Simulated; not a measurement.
# B2I6, PBE0: a self-consistent calculation at fixed positions

Program: an electronic-structure code (development build), plane waves with its own PAW datasets. The cell matches entry 1511188 of the Crystallography Open Database, at 1.005 times its volume per atom.

## Input

Lengths are in Å, energies in eV and positions fractional. Keys for the starting density, mixing and convergence are left out.

```yaml
crystal:
  lattice:
    - [7.003545, 0.0, 0.0]
    - [-3.501772, 6.065251, 0.0]
    - [0.0, 0.0, 7.37752]
  atoms:
    - { symbol: B, position: [0.3333, 0.6667, 0.25] }
    - { symbol: B, position: [0.6666, 0.3333, 0.75] }
    - { symbol: I, position: [0.0393, 0.357, 0.25] }
    - { symbol: I, position: [0.6823, 0.0393, 0.75] }
    - { symbol: I, position: [0.643, 0.6823, 0.25] }
    - { symbol: I, position: [0.9607, 0.643, 0.75] }
    - { symbol: I, position: [0.3177, 0.9607, 0.25] }
    - { symbol: I, position: [0.357, 0.3177, 0.75] }
kpoints:
  mp_grid: { grid: [2, 2, 1], shift: [0, 0, 0] }
magnetization:
  spin_polarized: false
scf:
  occupations: { method: cold, width: 0.0703 }
hamiltonian:
  pseudopotentials: { kind: paw }
  xc: pbe0
basis:
  ecutwfc: 420
```

## Result

The hybrid ran on the mesh above. Its free energy and density were then corrected to a 3×3×3 mesh, by adding the change that a PBE run showed between the two meshes.

- Free energy: -45412.6630 eV per cell, -5676.5829 eV per atom (its zero depends on the PAW datasets)
- Valence electrons: 108
- k-points at the start of the run: 4
- Spin: not polarised

Electrons near each atom are the smooth valence density's integral over a sphere (radii in Å: B 1.15, I 1.40). The spheres may overlap, only waves up to 11 Å⁻¹ are summed, and the values aren't ionic charges.

| Atom | Electrons |
|---|---|
| B 1 | 2.82 |
| B 2 | 2.82 |
| I 3 | 15.16 |
| I 4 | 15.16 |
| I 5 | 15.16 |
| I 6 | 15.16 |
| I 7 | 15.16 |
| I 8 | 15.16 |

Long-wave Fourier components of the smooth valence density, as its integral over the cell times exp(-iG·r), in electrons:

| h k l | d, Å | Re | Im |
|---|---|---|---|
| 0 1 0 | 6.065 | -4.29 | 0.00 |
| 1 0 0 | 6.065 | -4.30 | 0.00 |
| 1 -1 0 | 6.065 | -4.30 | 0.00 |
| 0 1 1 | 4.685 | 13.5 | 0.00 |
| 0 1 -1 | 4.685 | -13.5 | 0.00 |
| 1 0 1 | 4.685 | -13.5 | 0.00 |
| 1 0 -1 | 4.685 | 13.5 | 0.00 |
| 1 -1 1 | 4.685 | 13.5 | 0.00 |
| 1 -1 -1 | 4.685 | -13.5 | 0.00 |
| 0 0 2 | 3.689 | -73.9 | 0.00 |
| 1 1 0 | 3.502 | -29.5 | 0.00 |
| 1 -2 0 | 3.502 | -29.5 | 0.00 |
| 2 -1 0 | 3.502 | -29.5 | 0.00 |
| 1 1 1 | 3.163 | -52.3 | 0.00 |

This state isn't known to be the ground state.
